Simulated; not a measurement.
# CoH3, PBE: a self-consistent calculation at fixed positions

Program: an electronic-structure code (development build), plane waves with its own PAW datasets. The system is an isolated atom, molecule or cluster in a periodic box.

## Input

Lengths are in Å, energies in eV and positions fractional. Keys for the starting density, mixing and convergence are left out.

```yaml
crystal:
  lattice:
    - [9.291042, 0.0, 0.0]
    - [0.0, 10.953917, 0.0]
    - [0.0, 0.0, 10.921622]
  atoms:
    - { symbol: Co, position: [0.498057964, 0.490063048, 0.527457871] }
    - { symbol: H, position: [0.453381464, 0.384555254, 0.614307611] }
    - { symbol: H, position: [0.503594451, 0.457539444, 0.385692389] }
    - { symbol: H, position: [0.546618536, 0.615444746, 0.571962871] }
kpoints:
  mp_grid: { grid: [1, 1, 1], shift: [0.0, 0.0, 0.0] }
magnetization:
  spin_polarized: false
scf:
  occupations: { method: methfessel_paxton, width: 0.0276 }
  lower_state_search: "off"
hamiltonian:
  pseudopotentials: { kind: paw }
  xc: pbe
basis:
  ecutwfc: 420
```

## Result

- Free energy: -5167.7918 eV per cell, -1291.9479 eV per atom (its zero depends on the PAW datasets)
- Energy extrapolated to zero smearing: -5167.7891 eV per cell
- Valence electrons: 20
- k-points at the start of the run: 1
- Spin: not polarised

Electrons near each atom are the smooth valence density's integral over a sphere (radii in Å: Co 1.39, H 0.66). The spheres may overlap, only waves up to 11 Å⁻¹ are summed, and the values aren't ionic charges.

| Atom | Electrons |
|---|---|
| Co 1 | 16.56 |
| H 2 | 0.63 |
| H 3 | 0.61 |
| H 4 | 0.65 |

Long-wave Fourier components of the smooth valence density, as its integral over the cell times exp(-iG·r), in electrons:

| h k l | d, Å | Re | Im |
|---|---|---|---|
| 0 1 0 | 10.954 | -18.8 | -1.29 |
| 0 0 1 | 10.922 | -18.6 | 3.26 |
| 1 0 0 | 9.291 | -19.1 | -0.15 |
| 0 1 1 | 7.734 | 17.8 | -1.82 |
| 0 1 -1 | 7.734 | 17.5 | 4.01 |
| 1 1 0 | 7.085 | 17.7 | 1.40 |
| 1 -1 0 | 7.085 | 18.4 | -1.09 |
| 1 0 1 | 7.077 | 17.9 | -2.97 |
| 1 0 -1 | 7.077 | 17.7 | 3.21 |
| 1 1 1 | 5.944 | -16.9 | 1.40 |
| 1 1 -1 | 5.944 | -16.4 | -3.76 |
| 1 -1 1 | 5.944 | -17.2 | 3.91 |
| 1 -1 -1 | 5.944 | -17.3 | -2.05 |
| 0 2 0 | 5.477 | 16.1 | 2.37 |

This state isn't known to be the ground state.
